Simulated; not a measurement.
# Ba7F16, PBE: a self-consistent calculation at fixed positions

Program: an electronic-structure code (development build), plane waves with its own PAW datasets. The cell is a crystal's, with a point defect. It was generated, and needn't be a real material.

## Input

Lengths are in Å, energies in eV and positions fractional. Keys for the starting density, mixing and convergence are left out.

```yaml
crystal:
  lattice:
    - [0.0, 6.26334889, 6.26334889]
    - [6.26334889, 0.0, 6.26334889]
    - [6.26334889, 6.26334889, 0.0]
  atoms:
    - { symbol: Ba, position: [0.0, 0.0, 0.5] }
    - { symbol: Ba, position: [0.0, 0.5, 0.0] }
    - { symbol: Ba, position: [0.0, 0.5, 0.5] }
    - { symbol: Ba, position: [0.5, 0.0, 0.0] }
    - { symbol: Ba, position: [0.5, 0.0, 0.5] }
    - { symbol: Ba, position: [0.5, 0.5, 0.0] }
    - { symbol: Ba, position: [0.5, 0.5, 0.5] }
    - { symbol: F, position: [0.125, 0.125, 0.125], spin: 0.25 }
    - { symbol: F, position: [0.125, 0.125, 0.625], spin: 0.25 }
    - { symbol: F, position: [0.125, 0.625, 0.125], spin: 0.25 }
    - { symbol: F, position: [0.125, 0.625, 0.625] }
    - { symbol: F, position: [0.625, 0.125, 0.125], spin: 0.25 }
    - { symbol: F, position: [0.625, 0.125, 0.625] }
    - { symbol: F, position: [0.625, 0.625, 0.125] }
    - { symbol: F, position: [0.625, 0.625, 0.625] }
    - { symbol: F, position: [0.375, 0.375, 0.375] }
    - { symbol: F, position: [0.375, 0.375, 0.875] }
    - { symbol: F, position: [0.375, 0.875, 0.375] }
    - { symbol: F, position: [0.375, 0.875, 0.875], spin: 0.25 }
    - { symbol: F, position: [0.875, 0.375, 0.375] }
    - { symbol: F, position: [0.875, 0.375, 0.875], spin: 0.25 }
    - { symbol: F, position: [0.875, 0.875, 0.375], spin: 0.25 }
    - { symbol: F, position: [0.875, 0.875, 0.875], spin: 0.25 }
kpoints:
  mp_grid: { grid: [3, 3, 3], shift: [0.0, 0.0, 0.0] }
magnetization:
  spin_polarized: true
scf:
  occupations: { method: fermi_dirac }
hamiltonian:
  pseudopotentials: { kind: paw }
  xc: pbe
basis:
  ecutwfc: 420
```

## Result

- Free energy: -54616.3290 eV per cell, -2374.6230 eV per atom (its zero depends on the PAW datasets)
- Energy extrapolated to zero smearing: -54616.0529 eV per cell
- Valence electrons: 182
- k-points at the start of the run: 4
- Spin: collinear
- Total spin moment of the cell: about 1.7 μB

Electrons near each atom are the smooth valence density's integral over a sphere (radii in Å: Ba 1.40, F 0.96). The spheres may overlap, only waves up to 11 Å⁻¹ are summed, and the values aren't ionic charges. The spin moments are the program's own, from other spheres that don't overlap.

| Atom | Electrons | Spin moment, μB |
|---|---|---|
| Ba 1 | 7.34 | 0.00 |
| Ba 2 | 7.34 | 0.00 |
| Ba 3 | 7.34 | 0.00 |
| Ba 4 | 7.34 | 0.00 |
| Ba 5 | 7.34 | 0.00 |
| Ba 6 | 7.34 | 0.00 |
| Ba 7 | 7.35 | 0.00 |
| F 8 | 6.60 | 0.20 |
| F 9 | 6.60 | 0.20 |
| F 10 | 6.60 | 0.20 |
| F 11 | 6.69 | 0.01 |
| F 12 | 6.60 | 0.20 |
| F 13 | 6.69 | 0.01 |
| F 14 | 6.69 | 0.01 |
| F 15 | 6.69 | 0.01 |
| F 16 | 6.69 | 0.01 |
| F 17 | 6.69 | 0.01 |
| F 18 | 6.69 | 0.01 |
| F 19 | 6.60 | 0.20 |
| F 20 | 6.69 | 0.01 |
| F 21 | 6.60 | 0.20 |
| F 22 | 6.60 | 0.20 |
| F 23 | 6.60 | 0.20 |

Long-wave Fourier components of the smooth valence density, as its integral over the cell times exp(-iG·r), in electrons:

| h k l | d, Å | Re | Im |
|---|---|---|---|
| 0 1 0 | 7.232 | -7.81 | 0.00 |
| 1 0 0 | 7.232 | -7.81 | 0.00 |
| 0 0 1 | 7.232 | -7.81 | 0.00 |
| 1 1 1 | 7.232 | -7.81 | 0.00 |
| 0 1 1 | 6.263 | -7.22 | 0.00 |
| 1 0 1 | 6.263 | -7.22 | 0.00 |
| 1 1 0 | 6.263 | -7.22 | 0.00 |
| 1 -1 0 | 4.429 | -5.71 | 0.00 |
| 0 1 -1 | 4.429 | -5.71 | 0.00 |
| 1 0 -1 | 4.429 | -5.71 | 0.00 |
| 1 2 1 | 4.429 | -5.71 | 0.00 |
| 2 1 1 | 4.429 | -5.71 | 0.00 |
| 1 1 2 | 4.429 | -5.71 | 0.00 |
| 1 -1 1 | 3.777 | -4.70 | 0.00 |

This state isn't known to be the ground state.
